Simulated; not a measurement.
# Li2S2, a composed functional: a self-consistent calculation at fixed positions

Program: an electronic-structure code (development build), plane waves with its own PAW datasets. The cell is a known structure type with other elements put in, then strained and with its atoms displaced. It was generated, and needn't be a real material.

## Input

Lengths are in Å, energies in eV and positions fractional. Keys for the starting density, mixing and convergence are left out.

```yaml
crystal:
  lattice:
    - [-0.030848, 3.833637, -0.006703]
    - [3.821826, -0.030848, -0.014114]
    - [1.912682, 1.90956, -4.682497]
  atoms:
    - { symbol: Li, position: [0.105631, 0.090496, 0.783884] }
    - { symbol: Li, position: [0.856573, 0.882218, 0.235382] }
    - { symbol: S, position: [0.372276, 0.395121, 0.287171] }
    - { symbol: S, position: [0.685267, 0.643474, 0.73059] }
kpoints:
  mp_grid: { grid: [5, 5, 4], shift: [0.5, 0.5, 0.5] }
magnetization:
  spin_polarized: false
scf:
  occupations: { method: gaussian, width: 0.0622 }
  lower_state_search: "off"
hamiltonian:
  pseudopotentials: { kind: paw }
  xc: { exchange: { b88: 0.88, slater: 0.12 }, correlation: lda }
basis:
  ecutwfc: 420
```

## Result

- Free energy: -2247.4809 eV per cell, -561.8702 eV per atom (its zero depends on the PAW datasets)
- Energy extrapolated to zero smearing: -2247.4798 eV per cell
- Valence electrons: 18
- k-points at the start of the run: 50
- Spin: not polarised

Electrons near each atom are the smooth valence density's integral over a sphere (radii in Å: Li 1.40, S 1.32). The spheres may overlap, only waves up to 11 Å⁻¹ are summed, and the values aren't ionic charges.

| Atom | Electrons |
|---|---|
| Li 1 | 2.69 |
| Li 2 | 2.69 |
| S 3 | 5.17 |
| S 4 | 5.17 |

Long-wave Fourier components of the smooth valence density, as its integral over the cell times exp(-iG·r), in electrons:

| h k l | d, Å | Re | Im |
|---|---|---|---|
| 0 0 1 | 4.672 | -0.99 | 0.05 |
| 1 0 1 | 3.551 | -1.59 | 1.37 |
| 0 1 1 | 3.546 | -0.95 | 0.78 |
| 1 0 0 | 3.542 | -0.93 | 1.05 |
| 0 1 0 | 3.528 | -1.65 | 0.88 |
| 1 -1 0 | 2.728 | 7.48 | -0.12 |
| 1 1 1 | 2.685 | 7.07 | -0.87 |
| 0 1 2 | 2.423 | 1.12 | -0.67 |
| 1 0 2 | 2.421 | 0.98 | -0.78 |
| 1 0 -1 | 2.413 | 1.16 | -0.77 |
| 0 1 -1 | 2.406 | 1.04 | -0.42 |
| 1 -1 -1 | 2.359 | -1.10 | 0.01 |
| 1 -1 1 | 2.353 | 0.91 | -0.03 |
| 0 0 2 | 2.336 | -6.20 | 0.72 |

This state isn't known to be the ground state.
